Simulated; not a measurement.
# K3AsF6, r2SCAN: a self-consistent calculation at fixed positions

Program: an electronic-structure code (development build), plane waves with its own PAW datasets. The cell is a known structure type with other elements put in, at an estimated volume. It was generated, and needn't be a real material.

## Input

Lengths are in Å, energies in eV and positions fractional. Keys for the starting density, mixing and convergence are left out.

```yaml
crystal:
  lattice:
    - [0.0, 4.362596, 4.362596]
    - [4.362596, 0.0, 4.362596]
    - [4.362596, 4.362596, 0.0]
  atoms:
    - { symbol: K, position: [0.25, 0.25, 0.25] }
    - { symbol: K, position: [0.75, 0.75, 0.75] }
    - { symbol: K, position: [0.0, 0.0, 0.0] }
    - { symbol: As, position: [0.5, 0.5, 0.5] }
    - { symbol: F, position: [0.7098, 0.2902, 0.2902] }
    - { symbol: F, position: [0.2902, 0.7098, 0.2902] }
    - { symbol: F, position: [0.2902, 0.7098, 0.7098] }
    - { symbol: F, position: [0.7098, 0.2902, 0.7098] }
    - { symbol: F, position: [0.2902, 0.2902, 0.7098] }
    - { symbol: F, position: [0.7098, 0.7098, 0.2902] }
kpoints:
  mp_grid: { grid: [4, 4, 4], shift: [0.0, 0.0, 0.0] }
magnetization:
  spin_polarized: false
scf:
  occupations: { method: fermi_dirac, width: 0.0335 }
  lower_state_search: "off"
hamiltonian:
  pseudopotentials: { kind: paw }
  xc: r2scan
basis:
  ecutwfc: 500
```

## Result

- Free energy: -14356.7196 eV per cell, -1435.6720 eV per atom (its zero depends on the PAW datasets)
- Energy extrapolated to zero smearing: -14356.7196 eV per cell
- Valence electrons: 84
- k-points at the start of the run: 8
- Spin: not polarised

Electrons near each atom are the smooth valence density's integral over a sphere (radii in Å: K 1.40, As 1.40, F 0.96). The spheres may overlap, only waves up to 11 Å⁻¹ are summed, and the values aren't ionic charges.

| Atom | Electrons |
|---|---|
| K 1 | 7.80 |
| K 2 | 7.80 |
| K 3 | 7.93 |
| As 4 | 16.08 |
| F 5 | 6.80 |
| F 6 | 6.80 |
| F 7 | 6.80 |
| F 8 | 6.80 |
| F 9 | 6.80 |
| F 10 | 6.80 |

Long-wave Fourier components of the smooth valence density, as its integral over the cell times exp(-iG·r), in electrons:

| h k l | d, Å | Re | Im |
|---|---|---|---|
| 0 0 1 | 5.037 | -15.2 | 0.00 |
| 0 1 0 | 5.037 | -15.2 | 0.00 |
| 1 0 0 | 5.037 | -15.2 | 0.00 |
| 1 1 1 | 5.037 | -15.2 | 0.00 |
| 0 1 1 | 4.363 | 19.7 | 0.00 |
| 1 0 1 | 4.363 | 19.7 | 0.00 |
| 1 1 0 | 4.363 | 19.7 | 0.00 |
| 0 1 -1 | 3.085 | 17.1 | 0.00 |
| 1 0 -1 | 3.085 | 17.1 | 0.00 |
| 1 1 2 | 3.085 | 17.1 | 0.00 |
| 1 2 1 | 3.085 | 17.1 | 0.00 |
| 1 -1 0 | 3.085 | 17.1 | 0.00 |
| 2 1 1 | 3.085 | 17.1 | 0.00 |
| 0 1 2 | 2.631 | -2.70 | 0.00 |

This state isn't known to be the ground state.
